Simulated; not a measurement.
# Cs2Ho2Cd2Sb6, a composed functional: a self-consistent calculation at fixed positions

Program: an electronic-structure code (development build), plane waves with its own PAW datasets. The cell is a known structure type with other elements put in, at an estimated volume. It was generated, and needn't be a real material.

## Input

Lengths are in Å, energies in eV and positions fractional. Keys for the starting density, mixing and convergence are left out.

```yaml
crystal:
  lattice:
    - [4.360603, 0.0, 0.0]
    - [2.180301, -8.19045, 0.0]
    - [0.0, 0.0, -11.433092]
  atoms:
    - { symbol: Cs, position: [0.24779, 0.50442, 0.75] }
    - { symbol: Cs, position: [0.75221, 0.49558, 0.25] }
    - { symbol: Ho, position: [0.5, 0.0, 0.5] }
    - { symbol: Ho, position: [0.5, 0.0, 0.0] }
    - { symbol: Cd, position: [0.04068, 0.91864, 0.25] }
    - { symbol: Cd, position: [0.95932, 0.08136, 0.75] }
    - { symbol: Sb, position: [0.12335, 0.7533, 0.45478] }
    - { symbol: Sb, position: [0.87665, 0.2467, 0.95478] }
    - { symbol: Sb, position: [0.87665, 0.2467, 0.54522] }
    - { symbol: Sb, position: [0.12335, 0.7533, 0.04522] }
    - { symbol: Sb, position: [0.43613, 0.12774, 0.25] }
    - { symbol: Sb, position: [0.56387, 0.87226, 0.75] }
kpoints:
  mp_grid: { grid: [4, 3, 2], shift: [0.5, 0.0, 0.5] }
magnetization:
  spin_polarized: false
scf:
  occupations: { method: fermi_dirac }
  lower_state_search: "off"
hamiltonian:
  pseudopotentials: { kind: paw }
  xc: { exchange: { rpbe: 0.7, b88: 0.3 }, correlation: lyp }
basis:
  ecutwfc: 420
```

## Result

- Free energy: -89495.5942 eV per cell, -7457.9662 eV per atom (its zero depends on the PAW datasets)
- Energy extrapolated to zero smearing: -89494.9376 eV per cell
- Valence electrons: 190
- k-points at the start of the run: 6
- Spin: not polarised

Electrons near each atom are the smooth valence density's integral over a sphere (radii in Å: Cs 1.40, Ho 1.40, Cd 1.40, Sb 1.40). The spheres may overlap, only waves up to 11 Å⁻¹ are summed, and the values aren't ionic charges.

| Atom | Electrons |
|---|---|
| Cs 1 | 6.71 |
| Cs 2 | 6.71 |
| Ho 3 | 19.03 |
| Ho 4 | 19.03 |
| Cd 5 | 18.94 |
| Cd 6 | 18.94 |
| Sb 7 | 13.17 |
| Sb 8 | 13.17 |
| Sb 9 | 13.17 |
| Sb 10 | 13.17 |
| Sb 11 | 13.21 |
| Sb 12 | 13.21 |

Long-wave Fourier components of the smooth valence density, as its integral over the cell times exp(-iG·r), in electrons:

| h k l | d, Å | Re | Im |
|---|---|---|---|
| 0 1 0 | 8.191 | 76.9 | 0.00 |
| 0 1 1 | 6.658 | 13.2 | 0.00 |
| 0 1 -1 | 6.658 | -13.2 | 0.00 |
| 0 0 2 | 5.716 | 5.82 | 0.00 |
| 0 1 2 | 4.688 | 0.27 | 0.00 |
| 0 1 -2 | 4.688 | 0.27 | 0.00 |
| 1 0 0 | 4.214 | 9.99 | 0.00 |
| 1 1 0 | 4.214 | 9.99 | 0.00 |
| 0 2 0 | 4.095 | 13.4 | 0.00 |
| 1 0 1 | 3.954 | -15.7 | 0.00 |
| 1 0 -1 | 3.954 | 15.7 | 0.00 |
| 1 1 1 | 3.954 | 15.7 | 0.00 |
| 1 1 -1 | 3.954 | -15.7 | 0.00 |
| 0 2 1 | 3.855 | 6.02 | 0.00 |

This state isn't known to be the ground state.
